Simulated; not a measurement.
# Al2HgSe4, a composed functional: a self-consistent calculation at fixed positions

Program: an electronic-structure code (development build), plane waves with its own PAW datasets. The cell matches entry 1537368 of the Crystallography Open Database, at 1.031 times its volume per atom.

## Input

Lengths are in Å, energies in eV and positions fractional. Keys for the starting density, mixing and convergence are left out.

```yaml
crystal:
  lattice:
    - [0.0, 5.766321, 0.0]
    - [5.766321, 0.0, 0.0]
    - [2.883161, 2.883161, -5.424868]
  atoms:
    - { symbol: Al, position: [0.75, 0.25, 0.5] }
    - { symbol: Hg, position: [0.0, 0.0, 0.0] }
    - { symbol: Se, position: [0.403, 0.413, 0.724] }
    - { symbol: Se, position: [0.587, 0.127, 0.276] }
    - { symbol: Se, position: [0.873, 0.863, 0.724] }
    - { symbol: Se, position: [0.137, 0.597, 0.276] }
    - { symbol: Al, position: [0.5, 0.5, 0.0] }
kpoints:
  mp_grid: { grid: [2, 2, 2], shift: [0, 0, 0] }
magnetization:
  spin_polarized: false
scf:
  occupations: { method: methfessel_paxton, width: 0.0674 }
hamiltonian:
  pseudopotentials: { kind: paw }
  xc:
    exchange: pbe
    correlation: pbe
    exx: { coeff: 0.346, omega: 0.313 }
basis:
  ecutwfc: 420
```

## Result

The hybrid ran on the mesh above. Its free energy and density were then corrected to a 4×4×4 mesh, by adding the change that a PBE run showed between the two meshes.

- Free energy: -36784.0982 eV per cell, -5254.8712 eV per atom (its zero depends on the PAW datasets)
- Valence electrons: 90
- k-points at the start of the run: 4
- Spin: not polarised

Electrons near each atom are the smooth valence density's integral over a sphere (radii in Å: Al 1.40, Hg 1.40, Se 1.40). The spheres may overlap, only waves up to 11 Å⁻¹ are summed, and the values aren't ionic charges.

| Atom | Electrons |
|---|---|
| Al 1 | 2.19 |
| Hg 2 | 18.59 |
| Se 3 | 15.17 |
| Se 4 | 15.17 |
| Se 5 | 15.17 |
| Se 6 | 15.17 |
| Al 7 | 2.24 |

Long-wave Fourier components of the smooth valence density, as its integral over the cell times exp(-iG·r), in electrons:

| h k l | d, Å | Re | Im |
|---|---|---|---|
| 0 0 1 | 5.425 | 7.85 | 0.00 |
| 0 1 0 | 5.092 | 10.6 | -0.21 |
| 0 1 1 | 5.092 | 10.6 | 0.21 |
| 1 0 0 | 5.092 | 10.6 | 0.21 |
| 1 0 1 | 5.092 | 10.6 | -0.21 |
| 1 1 1 | 4.077 | 15.9 | 0.00 |
| 1 -1 0 | 4.077 | 15.9 | 0.00 |
| 1 1 2 | 3.259 | 14.4 | -44.6 |
| 1 -1 1 | 3.259 | 14.4 | 44.6 |
| 1 -1 -1 | 3.259 | 14.4 | -44.6 |
| 1 1 0 | 3.259 | 14.4 | 44.6 |
| 0 1 2 | 3.064 | 17.0 | -1.04 |
| 0 1 -1 | 3.064 | 17.0 | 1.04 |
| 1 0 2 | 3.064 | 17.0 | 1.04 |

This state isn't known to be the ground state.
